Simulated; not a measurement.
# Ag2Au4Ga2S8, r2SCAN: a self-consistent calculation at fixed positions

Program: an electronic-structure code (development build), plane waves with its own PAW datasets. The cell is disordered. It was generated, and needn't be a real material.

## Input

Lengths are in Å, energies in eV and positions fractional. Keys for the starting density, mixing and convergence are left out.

```yaml
crystal:
  lattice:
    - [8.023666, 0.56978, 0.03089]
    - [0.228341, 6.65387, 0.158305]
    - [-1.423763, -0.702496, 7.028238]
  atoms:
    - { symbol: Ag, position: [0.208331, 0.765949, 0.320556] }
    - { symbol: Ag, position: [0.049242, 0.546475, 0.77368] }
    - { symbol: Au, position: [0.571241, 0.031723, 0.032209] }
    - { symbol: Au, position: [0.367781, 0.251823, 0.694609] }
    - { symbol: Au, position: [0.203903, 0.954651, 0.918792] }
    - { symbol: Au, position: [0.000589, 0.125259, 0.5502] }
    - { symbol: Ga, position: [0.930461, 0.080779, 0.128966] }
    - { symbol: Ga, position: [0.359283, 0.424727, 0.08087] }
    - { symbol: S, position: [0.752374, 0.850914, 0.568765] }
    - { symbol: S, position: [0.467023, 0.647642, 0.654344] }
    - { symbol: S, position: [0.243344, 0.191386, 0.307796] }
    - { symbol: S, position: [0.973132, 0.461162, 0.311713] }
    - { symbol: S, position: [0.718033, 0.322587, 0.710523] }
    - { symbol: S, position: [0.687592, 0.310146, 0.337943] }
    - { symbol: S, position: [0.595067, 0.686107, 0.244249] }
    - { symbol: S, position: [0.746299, 0.651552, 0.943366] }
kpoints:
  mp_grid: { grid: [3, 3, 3], shift: [0.0, 0.0, 0.0] }
magnetization:
  spin_polarized: false
scf:
  occupations: { method: fermi_dirac }
  lower_state_search: "off"
hamiltonian:
  pseudopotentials: { kind: paw }
  xc: r2scan
basis:
  ecutwfc: 500
```

## Result

- Free energy: -82678.2045 eV per cell, -5167.3878 eV per atom (its zero depends on the PAW datasets)
- Energy extrapolated to zero smearing: -82678.0443 eV per cell
- Valence electrons: 188
- k-points at the start of the run: 14
- Spin: not polarised

Electrons near each atom are the smooth valence density's integral over a sphere (radii in Å: Ag 1.40, Au 1.40, Ga 1.40, S 1.32). The spheres may overlap, only waves up to 11 Å⁻¹ are summed, and the values aren't ionic charges.

| Atom | Electrons |
|---|---|
| Ag 1 | 17.80 |
| Ag 2 | 17.77 |
| Au 3 | 17.63 |
| Au 4 | 17.60 |
| Au 5 | 17.62 |
| Au 6 | 17.62 |
| Ga 7 | 11.62 |
| Ga 8 | 11.61 |
| S 9 | 4.89 |
| S 10 | 4.92 |
| S 11 | 5.07 |
| S 12 | 4.98 |
| S 13 | 4.93 |
| S 14 | 4.99 |
| S 15 | 4.95 |
| S 16 | 4.92 |

Long-wave Fourier components of the smooth valence density, as its integral over the cell times exp(-iG·r), in electrons:

| h k l | d, Å | Re | Im |
|---|---|---|---|
| 1 0 0 | 7.848 | 12.4 | -30.9 |
| 0 0 1 | 7.046 | 13.0 | 7.82 |
| 0 1 0 | 6.610 | 17.9 | -14.8 |
| 1 0 -1 | 5.834 | -25.0 | -6.11 |
| 1 1 0 | 5.299 | 7.51 | 5.76 |
| 0 1 -1 | 4.976 | -0.96 | 15.3 |
| 1 -1 0 | 4.843 | -1.08 | -3.61 |
| 1 0 1 | 4.802 | -12.8 | 1.99 |
| 0 1 1 | 4.679 | 24.4 | -4.08 |
| 1 1 -1 | 4.657 | -8.23 | 39.8 |
| 1 -1 -1 | 4.137 | -24.1 | -12.7 |
| 2 0 0 | 3.924 | 5.02 | -7.87 |
| 1 1 1 | 3.910 | -15.0 | -15.8 |
| 1 -1 1 | 3.860 | 5.57 | -2.14 |

This state isn't known to be the ground state.
